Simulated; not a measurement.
# Fe4O8Tl4, PBE: a self-consistent calculation at fixed positions

Program: an electronic-structure code (development build), plane waves with its own PAW datasets. The cell is strained, with displaced atoms. It was generated, and needn't be a real material.

## Input

Lengths are in Å, energies in eV and positions fractional. Keys for the starting density, mixing and convergence are left out.

```yaml
crystal:
  lattice:
    - [8.250703, 4.759467, -0.107374]
    - [-2.769292, 4.792475, 0.0235]
    - [-0.047916, -3.198823, 4.867681]
  atoms:
    - { symbol: Fe, position: [0.188967, 0.539852, 0.125503] }
    - { symbol: Fe, position: [0.681697, 0.053927, 0.103591] }
    - { symbol: Fe, position: [0.317479, 0.935588, 0.893802] }
    - { symbol: Fe, position: [0.80968, 0.452829, 0.878937] }
    - { symbol: O, position: [0.249363, 0.757824, 0.495321] }
    - { symbol: O, position: [0.751162, 0.253395, 0.495348] }
    - { symbol: O, position: [0.250726, 0.750438, 0.005063] }
    - { symbol: O, position: [0.746689, 0.246505, 0.98246] }
    - { symbol: O, position: [0.996794, 0.485194, 0.990576] }
    - { symbol: O, position: [0.504488, 0.010213, 0.005035] }
    - { symbol: O, position: [0.244286, 0.252082, 0.001539] }
    - { symbol: O, position: [0.751563, 0.758369, 0.00403] }
    - { symbol: Tl, position: [0.063138, 0.175549, 0.367102] }
    - { symbol: Tl, position: [0.554124, 0.688871, 0.360916] }
    - { symbol: Tl, position: [0.438734, 0.307546, 0.631317] }
    - { symbol: Tl, position: [0.938751, 0.816526, 0.622638] }
kpoints:
  mp_grid: { grid: [2, 4, 4], shift: [0.5, 0.5, 0.5] }
magnetization:
  spin_polarized: false
scf:
  occupations: { method: fermi_dirac }
  lower_state_search: "off"
hamiltonian:
  pseudopotentials: { kind: paw }
  xc: pbe
basis:
  ecutwfc: 420
```

## Result

- Free energy: -68229.1790 eV per cell, -4264.3237 eV per atom (its zero depends on the PAW datasets)
- Energy extrapolated to zero smearing: -68228.9490 eV per cell
- Valence electrons: 164
- k-points at the start of the run: 16
- Spin: not polarised

Electrons near each atom are the smooth valence density's integral over a sphere (radii in Å: Fe 1.40, O 0.95, Tl 1.40). The spheres may overlap, only waves up to 11 Å⁻¹ are summed, and the values aren't ionic charges.

| Atom | Electrons |
|---|---|
| Fe 1 | 18.15 |
| Fe 2 | 18.27 |
| Fe 3 | 17.75 |
| Fe 4 | 18.05 |
| O 5 | 5.60 |
| O 6 | 5.59 |
| O 7 | 5.76 |
| O 8 | 5.77 |
| O 9 | 5.77 |
| O 10 | 5.90 |
| O 11 | 5.86 |
| O 12 | 5.83 |
| Tl 13 | 11.13 |
| Tl 14 | 11.13 |
| Tl 15 | 11.14 |
| Tl 16 | 11.12 |

Long-wave Fourier components of the smooth valence density, as its integral over the cell times exp(-iG·r), in electrons:

| h k l | d, Å | Re | Im |
|---|---|---|---|
| 1 0 0 | 8.993 | -1.37 | -0.33 |
| 1 0 -1 | 5.024 | 1.22 | 0.61 |
| 0 0 1 | 4.861 | 36.1 | -0.78 |
| 0 1 0 | 4.827 | 0.90 | -0.50 |
| 0 1 -1 | 4.792 | -0.50 | -0.49 |
| 1 -1 0 | 4.573 | -30.2 | 0.94 |
| 1 1 -1 | 4.551 | -32.6 | -0.86 |
| 2 0 0 | 4.497 | -30.9 | -0.26 |
| 2 0 -1 | 4.028 | -2.08 | -0.79 |
| 1 1 0 | 3.993 | -2.87 | -0.23 |
| 1 -1 1 | 3.968 | 1.06 | 0.64 |
| 1 0 1 | 3.786 | -5.05 | 1.08 |
| 2 -1 0 | 3.593 | 5.26 | -0.69 |
| 2 1 -1 | 3.586 | -3.39 | -1.53 |

This state isn't known to be the ground state.
